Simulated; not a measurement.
# Hg2Ti2, r2SCANh: a self-consistent calculation at fixed positions

Program: an electronic-structure code (development build), plane waves with its own PAW datasets. The cell is strained, with displaced atoms. It was generated, and needn't be a real material.

## Input

Lengths are in Å, energies in eV and positions fractional. Keys for the starting density, mixing and convergence are left out.

```yaml
crystal:
  lattice:
    - [2.986864, -0.001678, -4.021728]
    - [0.003734, 2.980367, 0.00403]
    - [2.973732, 0.009145, 4.01195]
  atoms:
    - { symbol: Hg, position: [0.998646, 0.004016, 0.998921], spin: 0.0 }
    - { symbol: Hg, position: [0.503252, 0.987712, 0.510631], spin: 0.0 }
    - { symbol: Ti, position: [0.003633, 0.522565, 0.484112], spin: 1.0 }
    - { symbol: Ti, position: [0.477074, 0.482169, 0.986128], spin: 1.0 }
kpoints:
  mp_grid: { grid: [2, 4, 2], shift: [0, 0, 0] }
magnetization:
  spin_polarized: true
scf:
  occupations: { method: gaussian, width: 0.1718 }
hamiltonian:
  pseudopotentials: { kind: paw }
  xc: r2scanh
basis:
  ecutwfc: 500
```

## Result

The hybrid ran on the mesh above. Its free energy and density were then corrected to a 4×6×4 mesh, by adding the change that an r2SCAN run showed between the two meshes.

- Free energy: -32661.5270 eV per cell, -8165.3817 eV per atom (its zero depends on the PAW datasets)
- Valence electrons: 64
- k-points at the start of the run: 12
- Spin: collinear
- Total spin moment of the cell: about 2.0 μB

Electrons near each atom are the smooth valence density's integral over a sphere (radii in Å: Hg 1.40, Ti 1.40). The spheres may overlap, only waves up to 11 Å⁻¹ are summed, and the values aren't ionic charges. The spin moments are the program's own, from other spheres that don't overlap.

| Atom | Electrons | Spin moment, μB |
|---|---|---|
| Hg 1 | 18.90 | 0.03 |
| Hg 2 | 18.89 | 0.03 |
| Ti 3 | 10.77 | 1.11 |
| Ti 4 | 10.78 | 1.12 |

Long-wave Fourier components of the smooth valence density, as its integral over the cell times exp(-iG·r), in electrons:

| h k l | d, Å | Re | Im |
|---|---|---|---|
| 1 0 0 | 4.794 | 0.10 | -1.13 |
| 0 0 1 | 4.779 | 0.04 | 1.09 |
| 1 0 -1 | 4.017 | 12.7 | 1.31 |
| 0 1 0 | 2.980 | 10.7 | 0.86 |
| 1 0 1 | 2.980 | 10.7 | -3.12 |
| 0 1 1 | 2.533 | 0.12 | -1.82 |
| 1 1 0 | 2.532 | -0.10 | 1.82 |
| 1 -1 0 | 2.531 | 0.09 | 0.87 |
| 0 1 -1 | 2.525 | -0.07 | -3.49 |
| 2 0 -1 | 2.446 | -0.05 | 1.92 |
| 1 0 -2 | 2.440 | -0.08 | -2.34 |
| 2 0 0 | 2.397 | 31.4 | 1.17 |
| 1 -1 -1 | 2.397 | 31.6 | -0.25 |
| 1 1 -1 | 2.390 | 31.1 | 0.44 |

This state isn't known to be the ground state.
